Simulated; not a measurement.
# Os2, PBE: a self-consistent calculation at fixed positions

Program: an electronic-structure code (development build), plane waves with its own PAW datasets. The cell is a known structure type with other elements put in, then strained and with its atoms displaced. It was generated, and needn't be a real material.

## Input

Lengths are in Å, energies in eV and positions fractional. Keys for the starting density, mixing and convergence are left out.

```yaml
crystal:
  lattice:
    - [1.375813, 2.361856, -0.019344]
    - [-1.509968, 2.43931, -0.085109]
    - [0.102854, -0.094317, 4.261983]
  atoms:
    - { symbol: Os, position: [0.432715, 0.320984, 0.279537] }
    - { symbol: Os, position: [0.624388, 0.705163, 0.770681] }
kpoints:
  mp_grid: { grid: [7, 7, 4], shift: [0.5, 0.0, 0.0] }
magnetization:
  spin_polarized: false
scf:
  occupations: { method: fermi_dirac }
  lower_state_search: "off"
hamiltonian:
  pseudopotentials: { kind: paw }
  xc: pbe
basis:
  ecutwfc: 420
```

## Result

- Free energy: -22768.2313 eV per cell, -11384.1156 eV per atom (its zero depends on the PAW datasets)
- Energy extrapolated to zero smearing: -22768.2007 eV per cell
- Valence electrons: 32
- k-points at the start of the run: 99
- Spin: not polarised

Electrons near each atom are the smooth valence density's integral over a sphere (radii in Å: Os 1.40). The spheres may overlap, only waves up to 11 Å⁻¹ are summed, and the values aren't ionic charges.

| Atom | Electrons |
|---|---|
| Os 1 | 15.09 |
| Os 2 | 15.09 |

Long-wave Fourier components of the smooth valence density, as its integral over the cell times exp(-iG·r), in electrons:

| h k l | d, Å | Re | Im |
|---|---|---|---|
| 0 0 1 | 4.256 | -0.66 | 0.10 |
| 0 1 0 | 2.529 | -5.25 | 0.43 |
| 1 0 0 | 2.413 | -11.2 | 2.03 |
| 1 1 0 | 2.396 | -3.09 | 0.83 |
| 0 1 -1 | 2.236 | 11.6 | 0.88 |
| 0 0 2 | 2.128 | -10.7 | 3.49 |
| 1 1 -1 | 2.127 | -10.8 | 1.13 |
| 0 1 1 | 2.117 | -10.0 | 2.45 |
| 1 0 1 | 2.114 | -5.74 | 2.01 |
| 1 0 -1 | 2.084 | 6.44 | -0.14 |
| 1 1 1 | 2.051 | 9.44 | -4.21 |
| 0 1 -2 | 1.680 | 2.06 | 0.49 |
| 1 1 -2 | 1.625 | 1.90 | 0.10 |
| 1 0 2 | 1.609 | 4.67 | -2.52 |

This state isn't known to be the ground state.
